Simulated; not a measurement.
# Pr2Co2AlC, a composed functional: a self-consistent calculation at fixed positions

Program: an electronic-structure code (development build), plane waves with its own PAW datasets. The cell is strained, with displaced atoms. It was generated, and needn't be a real material.

## Input

Lengths are in Å, energies in eV and positions fractional. Keys for the starting density, mixing and convergence are left out.

```yaml
crystal:
  lattice:
    - [-2.047799, 2.924331, 4.414938]
    - [4.05907, 0.026856, -0.035623]
    - [2.087574, 3.079779, -4.503854]
  atoms:
    - { symbol: Pr, position: [0.196334, 0.698825, 0.805224] }
    - { symbol: Pr, position: [0.816266, 0.332321, 0.183203] }
    - { symbol: Co, position: [0.2786, 0.991909, 0.292196] }
    - { symbol: Co, position: [0.727593, 0.026616, 0.699118] }
    - { symbol: Al, position: [0.490342, 0.490875, 0.489409] }
    - { symbol: C, position: [0.010043, 0.004764, 0.000642] }
kpoints:
  mp_grid: { grid: [4, 5, 4], shift: [0.5, 0.5, 0.5] }
magnetization:
  spin_polarized: false
scf:
  occupations: { method: gaussian, width: 0.0544 }
  lower_state_search: "off"
hamiltonian:
  pseudopotentials: { kind: paw }
  xc: { exchange: { pbe: 0.39, rpbe: 0.61 }, correlation: vwn5 }
basis:
  ecutwfc: 420
```

## Result

- Free energy: -25143.9462 eV per cell, -4190.6577 eV per atom (its zero depends on the PAW datasets)
- Energy extrapolated to zero smearing: -25143.9215 eV per cell
- Valence electrons: 67
- k-points at the start of the run: 40
- Spin: not polarised

Electrons near each atom are the smooth valence density's integral over a sphere (radii in Å: Pr 1.40, Co 1.39, Al 1.40, C 1.06). The spheres may overlap, only waves up to 11 Å⁻¹ are summed, and the values aren't ionic charges.

| Atom | Electrons |
|---|---|
| Pr 1 | 10.50 |
| Pr 2 | 10.50 |
| Co 3 | 17.45 |
| Co 4 | 17.26 |
| Al 5 | 2.38 |
| C 6 | 4.18 |

Long-wave Fourier components of the smooth valence density, as its integral over the cell times exp(-iG·r), in electrons:

| h k l | d, Å | Re | Im |
|---|---|---|---|
| 0 0 1 | 5.041 | -0.24 | -0.12 |
| 1 0 0 | 4.907 | 3.54 | -0.50 |
| 1 0 -1 | 4.440 | 21.7 | -0.62 |
| 1 -1 -1 | 3.715 | 24.8 | 0.20 |
| 0 1 0 | 3.667 | 23.5 | -1.19 |
| 0 1 1 | 3.382 | -14.5 | 0.99 |
| 1 -1 0 | 3.342 | -16.6 | -1.13 |
| 1 0 1 | 3.001 | -8.53 | -0.30 |
| 1 -1 -2 | 2.731 | 2.40 | -0.10 |
| 1 0 -2 | 2.686 | -16.5 | 1.59 |
| 0 1 -1 | 2.673 | -0.33 | -0.13 |
| 2 -1 -1 | 2.667 | 6.29 | -0.30 |
| 1 1 0 | 2.651 | 7.65 | -0.95 |
| 2 0 -1 | 2.624 | -7.06 | 0.75 |

This state isn't known to be the ground state.
